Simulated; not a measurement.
# Ge3Zn3Li3, r2SCAN: a self-consistent calculation at fixed positions

Program: an electronic-structure code (development build), plane waves with its own PAW datasets. The cell matches entry 1528670 of the Crystallography Open Database, at 0.979 times its volume per atom.

## Input

Lengths are in Å, energies in eV and positions fractional. Keys for the starting density, mixing and convergence are left out.

```yaml
crystal:
  lattice:
    - [2.123673, 3.678306, 0.0]
    - [-2.123673, 3.678306, 0.0]
    - [0.0, 0.0, 9.299281]
  atoms:
    - { symbol: Ge, position: [0.0, 0.0, 0.0] }
    - { symbol: Zn, position: [0.0, 0.0, 0.29483] }
    - { symbol: Zn, position: [0.0, 0.0, 0.70517] }
    - { symbol: Li, position: [0.3333, 0.3334, 0.5] }
    - { symbol: Zn, position: [0.6667, 0.6666, 0.0] }
    - { symbol: Li, position: [0.3333, 0.3334, 0.16] }
    - { symbol: Li, position: [0.3334, 0.3333, 0.84] }
    - { symbol: Ge, position: [0.6667, 0.6666, 0.36328] }
    - { symbol: Ge, position: [0.6666, 0.6667, 0.63672] }
kpoints:
  mp_grid: { grid: [5, 5, 2], shift: [0.0, 0.0, 0.0] }
magnetization:
  spin_polarized: false
scf:
  occupations: { method: fermi_dirac }
  lower_state_search: "off"
hamiltonian:
  pseudopotentials: { kind: paw }
  xc: r2scan
basis:
  ecutwfc: 500
```

## Result

- Free energy: -23503.6094 eV per cell, -2611.5122 eV per atom (its zero depends on the PAW datasets)
- Energy extrapolated to zero smearing: -23503.5924 eV per cell
- Valence electrons: 87
- k-points at the start of the run: 26
- Spin: not polarised

Electrons near each atom are the smooth valence density's integral over a sphere (radii in Å: Ge 1.40, Zn 1.40, Li 1.40). The spheres may overlap, only waves up to 11 Å⁻¹ are summed, and the values aren't ionic charges.

| Atom | Electrons |
|---|---|
| Ge 1 | 13.16 |
| Zn 2 | 11.38 |
| Zn 3 | 11.38 |
| Li 4 | 2.66 |
| Zn 5 | 11.42 |
| Li 6 | 2.65 |
| Li 7 | 2.65 |
| Ge 8 | 13.12 |
| Ge 9 | 13.12 |

Long-wave Fourier components of the smooth valence density, as the integral over the cell of the density times exp(-iG·r), in electrons:

| h k l | d, Å | Re | Im |
|---|---|---|---|
| 0 0 1 | 9.299 | 1.19 | 0.00 |
| 0 0 2 | 4.650 | 1.65 | 0.00 |
| 0 1 0 | 3.678 | 11.0 | 21.4 |
| 1 0 0 | 3.678 | 11.0 | 21.4 |
| 1 1 0 | 3.678 | 11.0 | -21.4 |
| 0 1 1 | 3.421 | 7.66 | -4.09 |
| 0 1 -1 | 3.421 | 7.66 | -4.10 |
| 1 0 1 | 3.421 | 7.66 | -4.10 |
| 1 0 -1 | 3.421 | 7.66 | -4.09 |
| 1 1 1 | 3.420 | 7.66 | 4.09 |
| 1 1 -1 | 3.420 | 7.66 | 4.09 |
| 0 0 3 | 3.100 | 42.6 | 0.00 |
| 0 1 2 | 2.885 | -7.33 | 4.51 |
| 0 1 -2 | 2.885 | -7.34 | 4.52 |

This state isn't known to be the ground state.
